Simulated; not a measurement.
# CrPb6K2Na, PBE0: a self-consistent calculation at fixed positions

Program: an electronic-structure code (development build), plane waves with its own PAW datasets. The cell is a known structure type with other elements put in, at an estimated volume. It was generated, and needn't be a real material.

## Input

Lengths are in Å, energies in eV and positions fractional. Keys for the starting density, mixing and convergence are left out.

```yaml
crystal:
  lattice:
    - [0.0, 4.99865, 4.99865]
    - [4.99865, 0.0, 4.99865]
    - [4.99865, 4.99865, 0.0]
  atoms:
    - { symbol: Cr, position: [0.0, 0.0, 0.0] }
    - { symbol: Pb, position: [0.7707, 0.2293, 0.2293] }
    - { symbol: Pb, position: [0.2293, 0.7707, 0.2293] }
    - { symbol: Pb, position: [0.2293, 0.7707, 0.7707] }
    - { symbol: Pb, position: [0.7707, 0.2293, 0.7707] }
    - { symbol: Pb, position: [0.2293, 0.2293, 0.7707] }
    - { symbol: Pb, position: [0.7707, 0.7707, 0.2293] }
    - { symbol: K, position: [0.25, 0.25, 0.25] }
    - { symbol: K, position: [0.75, 0.75, 0.75] }
    - { symbol: Na, position: [0.5, 0.5, 0.5] }
kpoints:
  mp_grid: { grid: [2, 2, 2], shift: [0, 0, 0] }
magnetization:
  spin_polarized: false
scf:
  occupations: { method: fermi_dirac }
hamiltonian:
  pseudopotentials: { kind: paw }
  xc: pbe0
basis:
  ecutwfc: 420
```

## Result

The hybrid ran on the mesh above. Its free energy and density were then corrected to a 3×3×3 mesh, by adding the change that a PBE run showed between the two meshes.

- Free energy: -79373.9223 eV per cell, -7937.3922 eV per atom (its zero depends on the PAW datasets)
- Valence electrons: 125
- k-points at the start of the run: 3
- Spin: not polarised

Electrons near each atom are the smooth valence density's integral over a sphere (radii in Å: Cr 1.40, Pb 1.40, K 1.40, Na 1.40). The spheres may overlap, only waves up to 11 Å⁻¹ are summed, and the values aren't ionic charges.

| Atom | Electrons |
|---|---|
| Cr 1 | 15.09 |
| Pb 2 | 12.31 |
| Pb 3 | 12.31 |
| Pb 4 | 12.31 |
| Pb 5 | 12.31 |
| Pb 6 | 12.31 |
| Pb 7 | 12.31 |
| K 8 | 7.89 |
| K 9 | 7.89 |
| Na 10 | 8.81 |

Long-wave Fourier components of the smooth valence density, as its integral over the cell times exp(-iG·r), in electrons:

| h k l | d, Å | Re | Im |
|---|---|---|---|
| 0 0 1 | 5.772 | 13.3 | 0.00 |
| 0 1 0 | 5.772 | 13.3 | 0.00 |
| 1 0 0 | 5.772 | 13.3 | 0.00 |
| 1 1 1 | 5.772 | 13.3 | 0.00 |
| 0 1 1 | 4.999 | 28.7 | 0.00 |
| 1 0 1 | 4.999 | 28.7 | 0.00 |
| 1 1 0 | 4.999 | 28.7 | 0.00 |
| 0 1 -1 | 3.535 | 12.7 | 0.00 |
| 1 0 -1 | 3.535 | 12.7 | 0.00 |
| 1 1 2 | 3.535 | 12.7 | 0.00 |
| 1 2 1 | 3.535 | 12.7 | 0.00 |
| 1 -1 0 | 3.535 | 12.7 | 0.00 |
| 2 1 1 | 3.535 | 12.7 | 0.00 |
| 0 1 2 | 3.014 | 1.07 | 0.00 |

This state isn't known to be the ground state.
